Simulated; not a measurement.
# YNaS2, a composed functional: a self-consistent calculation at fixed positions

Program: an electronic-structure code (development build), plane waves with its own PAW datasets. The cell is strained, with displaced atoms. It was generated, and needn't be a real material.

## Input

Lengths are in Å, energies in eV and positions fractional. Keys for the starting density, mixing and convergence are left out.

```yaml
crystal:
  lattice:
    - [3.965129, -0.000613, -0.007875]
    - [-1.983095, 3.433278, 0.002536]
    - [-1.99591, 1.141924, 6.592087]
  atoms:
    - { symbol: "Y", position: [0.562878, 0.527229, 0.506323] }
    - { symbol: Na, position: [0.013919, 0.974764, 0.98705] }
    - { symbol: S, position: [0.260807, 0.762282, 0.768749] }
    - { symbol: S, position: [0.777012, 0.249013, 0.288182] }
kpoints:
  mp_grid: { grid: [5, 5, 3], shift: [0.5, 0.0, 0.5] }
magnetization:
  spin_polarized: false
scf:
  occupations: { method: methfessel_paxton, width: 0.2358 }
  lower_state_search: "off"
hamiltonian:
  pseudopotentials: { kind: paw }
  xc: { exchange: r2scan, correlation: pbe }
basis:
  ecutwfc: 500
```

## Result

- Free energy: -7168.3085 eV per cell, -1792.0771 eV per atom (its zero depends on the PAW datasets)
- Energy extrapolated to zero smearing: -7168.3085 eV per cell
- Valence electrons: 32
- k-points at the start of the run: 38
- Spin: not polarised

Electrons near each atom are the smooth valence density's integral over a sphere (radii in Å: Y 1.40, Na 1.40, S 1.32). The spheres may overlap, only waves up to 11 Å⁻¹ are summed, and the values aren't ionic charges.

| Atom | Electrons |
|---|---|
| Y 1 | 8.77 |
| Na 2 | 8.33 |
| S 3 | 5.44 |
| S 4 | 5.47 |

Long-wave Fourier components of the smooth valence density, as its integral over the cell times exp(-iG·r), in electrons:

| h k l | d, Å | Re | Im |
|---|---|---|---|
| 0 0 1 | 6.589 | -1.39 | 1.18 |
| 1 -1 -1 | 3.385 | 0.62 | -1.18 |
| 0 1 0 | 3.383 | 1.38 | 2.10 |
| 1 0 0 | 3.380 | 1.87 | 1.62 |
| 0 0 2 | 3.294 | 6.72 | 2.88 |
| 1 0 -1 | 3.247 | 5.91 | -3.54 |
| 0 1 1 | 3.242 | 6.17 | 1.77 |
| 1 -1 0 | 3.241 | 6.06 | -2.44 |
| 1 -1 -2 | 2.824 | 15.4 | -1.94 |
| 0 1 -1 | 2.820 | 16.0 | 0.57 |
| 1 0 1 | 2.814 | 15.4 | -3.46 |
| 1 0 -2 | 2.597 | 2.25 | -0.08 |
| 0 1 2 | 2.591 | 2.08 | 2.92 |
| 1 -1 1 | 2.589 | 2.63 | -0.05 |

This state isn't known to be the ground state.
